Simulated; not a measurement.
# Cu2AsLu, a composed functional: a self-consistent calculation at fixed positions

Program: an electronic-structure code (development build), plane waves with its own PAW datasets. The cell is a known structure type with other elements put in, then strained and with its atoms displaced. It was generated, and needn't be a real material.

## Input

Lengths are in Å, energies in eV and positions fractional. Keys for the starting density, mixing and convergence are left out.

```yaml
crystal:
  lattice:
    - [0.008949, 3.276569, 3.282336]
    - [3.246502, 0.019108, 3.272178]
    - [3.242485, 3.262394, 0.023125]
  atoms:
    - { symbol: Cu, position: [0.279278, 0.241655, 0.21461], spin: 1.0 }
    - { symbol: Cu, position: [0.711886, 0.760881, 0.768915], spin: 1.0 }
    - { symbol: As, position: [0.962257, 0.011542, 0.004842] }
    - { symbol: Lu, position: [0.483624, 0.496845, 0.491823] }
kpoints:
  mp_grid: { grid: [3, 3, 3], shift: [0, 0, 0] }
magnetization:
  spin_polarized: true
scf:
  occupations: { method: fermi_dirac }
hamiltonian:
  pseudopotentials: { kind: paw }
  xc:
    exchange: pbe
    correlation: pbe
    exx: { coeff: 0.353, omega: 0.199 }
basis:
  ecutwfc: 420
```

## Result

The hybrid ran on the mesh above. Its free energy and density were then corrected to a 5×5×5 mesh, by adding the change that a PBE run showed between the two meshes.

- Free energy: -32838.3400 eV per cell, -8209.5850 eV per atom (its zero depends on the PAW datasets)
- Valence electrons: 78
- k-points at the start of the run: 14
- Spin: collinear, with every site's spin moment under 0.01 μB

Electrons near each atom are the smooth valence density's integral over a sphere (radii in Å: Cu 1.40, As 1.40, Lu 1.40). The spheres may overlap, only waves up to 11 Å⁻¹ are summed, and the values aren't ionic charges.

| Atom | Electrons |
|---|---|
| Cu 1 | 18.52 |
| Cu 2 | 18.50 |
| As 3 | 13.96 |
| Lu 4 | 22.85 |

Long-wave Fourier components of the smooth valence density, as its integral over the cell times exp(-iG·r), in electrons:

| h k l | d, Å | Re | Im |
|---|---|---|---|
| 1 1 1 | 3.778 | -8.21 | -1.85 |
| 1 0 0 | 3.764 | -14.7 | 0.52 |
| 0 1 0 | 3.749 | -5.85 | -1.23 |
| 0 0 1 | 3.743 | -2.30 | -1.05 |
| 1 1 0 | 3.265 | -1.77 | 3.34 |
| 1 0 1 | 3.260 | -2.16 | 2.51 |
| 0 1 1 | 3.240 | -1.15 | -1.08 |
| 2 1 1 | 2.319 | 46.4 | 9.38 |
| 1 2 1 | 2.305 | 47.4 | 4.86 |
| 1 1 2 | 2.300 | 46.6 | 7.08 |
| 1 -1 0 | 2.296 | 46.3 | 4.52 |
| 1 0 -1 | 2.295 | 45.5 | 2.31 |
| 0 1 -1 | 2.295 | 47.4 | -2.29 |
| 2 2 1 | 1.975 | -8.17 | -1.84 |

This state isn't known to be the ground state.
